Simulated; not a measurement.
# SmSb, r2SCAN: a self-consistent calculation at fixed positions

Program: an electronic-structure code (development build), plane waves with its own PAW datasets. The cell is a known structure type with other elements put in, at an estimated volume. It was generated, and needn't be a real material.

## Input

Lengths are in Å, energies in eV and positions fractional. Keys for the starting density, mixing and convergence are left out.

```yaml
crystal:
  lattice:
    - [0.0, 3.19129672, 3.19129672]
    - [3.19129672, 0.0, 3.19129672]
    - [3.19129672, 3.19129672, 0.0]
  atoms:
    - { symbol: Sm, position: [0.0, 0.0, 0.0], spin: 5.0 }
    - { symbol: Sb, position: [0.5, 0.5, 0.5] }
kpoints:
  mp_grid: { grid: [5, 5, 5], shift: [0.0, 0.0, 0.0] }
magnetization:
  spin_polarized: true
scf:
  occupations: { method: fermi_dirac }
hamiltonian:
  pseudopotentials: { kind: paw }
  xc: r2scan
basis:
  ecutwfc: 500
```

## Result

- Free energy: -14759.7785 eV per cell, -7379.8892 eV per atom (its zero depends on the PAW datasets)
- Energy extrapolated to zero smearing: -14759.7333 eV per cell
- Valence electrons: 31
- k-points at the start of the run: 63 (the crystal's symmetry wasn't imposed)
- Spin: collinear
- Total spin moment of the cell: about 5.3 μB

Electrons near each atom are the smooth valence density's integral over a sphere (radii in Å: Sm 1.40, Sb 1.40). The spheres may overlap, only waves up to 11 Å⁻¹ are summed, and the values aren't ionic charges. The spin moments are the program's own, from other spheres that don't overlap.

| Atom | Electrons | Spin moment, μB |
|---|---|---|
| Sm 1 | 13.63 | 5.41 |
| Sb 2 | 13.28 | -0.09 |

Long-wave Fourier components of the smooth valence density, as its integral over the cell times exp(-iG·r), in electrons:

| h k l | d, Å | Re | Im |
|---|---|---|---|
| 0 1 0 | 3.685 | -0.17 | 0.00 |
| 1 0 0 | 3.685 | -0.17 | 0.00 |
| 0 0 1 | 3.685 | -0.17 | 0.00 |
| 1 1 1 | 3.685 | -0.17 | 0.00 |
| 1 1 0 | 3.191 | 18.5 | 0.00 |
| 0 1 1 | 3.191 | 18.5 | 0.00 |
| 1 0 1 | 3.191 | 18.5 | 0.00 |
| 0 1 -1 | 2.257 | 12.9 | 0.00 |
| 1 0 -1 | 2.257 | 12.9 | 0.00 |
| 1 2 1 | 2.257 | 12.9 | 0.00 |
| 1 -1 0 | 2.257 | 12.9 | 0.00 |
| 2 1 1 | 2.257 | 12.9 | 0.00 |
| 1 1 2 | 2.257 | 12.9 | 0.00 |
| 2 2 1 | 1.924 | -0.68 | 0.00 |

This state isn't known to be the ground state. An open f shell has many self-consistent states, and a run often ends in a higher one.
